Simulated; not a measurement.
# As2SrCo2, r2SCAN: a self-consistent calculation at fixed positions

Program: an electronic-structure code (development build), plane waves with its own PAW datasets. The cell is a slab in vacuum. It was generated, and needn't be a real material.

## Input

Lengths are in Å, energies in eV and positions fractional. Keys for the starting density, mixing and convergence are left out.

```yaml
crystal:
  lattice:
    - [6.50926, 0.0, 0.0]
    - [-1.250697, -3.687322, 0.0]
    - [0.0, 0.0, 19.7574408]
  atoms:
    - { symbol: As, position: [0.386983, 0.680934, 0.49939281], spin: 0.0 }
    - { symbol: As, position: [0.84644, 0.434691, 0.55169937], spin: 0.0 }
    - { symbol: Sr, position: [0.01965, 0.999389, 0.43021766], spin: 0.0 }
    - { symbol: Co, position: [0.659059, 0.808042, 0.56978234], spin: 3.0 }
    - { symbol: Co, position: [0.563019, 0.283534, 0.47632857], spin: 3.0 }
kpoints:
  mp_grid: { grid: [3, 5, 1], shift: [0.0, 0.0, 0.0] }
magnetization:
  spin_polarized: true
scf:
  occupations: { method: fermi_dirac }
hamiltonian:
  pseudopotentials: { kind: paw }
  xc: r2scan
efield:
  axis: 3
  dipole_correction: true
  amplitude: -0.17
basis:
  ecutwfc: 500
```

## Result

- Free energy: -23546.3841 eV per cell, -4709.2768 eV per atom (its zero depends on the PAW datasets)
- Energy extrapolated to zero smearing: -23546.3466 eV per cell
- Valence electrons: 74
- k-points at the start of the run: 8
- Spin: collinear
- Total spin moment of the cell: about 0.0 μB

Electrons near each atom are the smooth valence density's integral over a sphere (radii in Å: As 1.40, Sr 1.40, Co 1.39). The spheres may overlap, only waves up to 11 Å⁻¹ are summed, and the values aren't ionic charges. The spin moments are the program's own, from other spheres that don't overlap.

| Atom | Electrons | Spin moment, μB |
|---|---|---|
| As 1 | 14.39 | 0.00 |
| As 2 | 14.30 | -0.04 |
| Sr 3 | 7.96 | 0.01 |
| Co 4 | 16.78 | 1.49 |
| Co 5 | 16.74 | -1.53 |

Long-wave Fourier components of the smooth valence density, as its integral over the cell times exp(-iG·r), in electrons:

| h k l | d, Å | Re | Im |
|---|---|---|---|
| 0 0 1 | 19.757 | -69.7 | 5.31 |
| 0 0 2 | 9.879 | 58.0 | -9.54 |
| 0 0 3 | 6.586 | -41.8 | 11.7 |
| 1 0 0 | 6.164 | -17.9 | 20.6 |
| 1 0 1 | 5.885 | 9.38 | -20.6 |
| 1 0 -1 | 5.885 | 26.4 | -16.7 |
| 1 0 2 | 5.230 | -2.75 | 16.1 |
| 1 0 -2 | 5.230 | -33.2 | 10.4 |
| 0 0 4 | 4.939 | 24.8 | -11.3 |
| 1 0 3 | 4.500 | -0.91 | -7.81 |
| 1 0 -3 | 4.500 | 36.6 | -3.58 |
| 0 0 5 | 3.951 | -9.83 | 8.37 |
| 1 0 4 | 3.855 | 1.31 | -2.90 |
| 1 0 -4 | 3.855 | -35.9 | -2.00 |

This state isn't known to be the ground state.
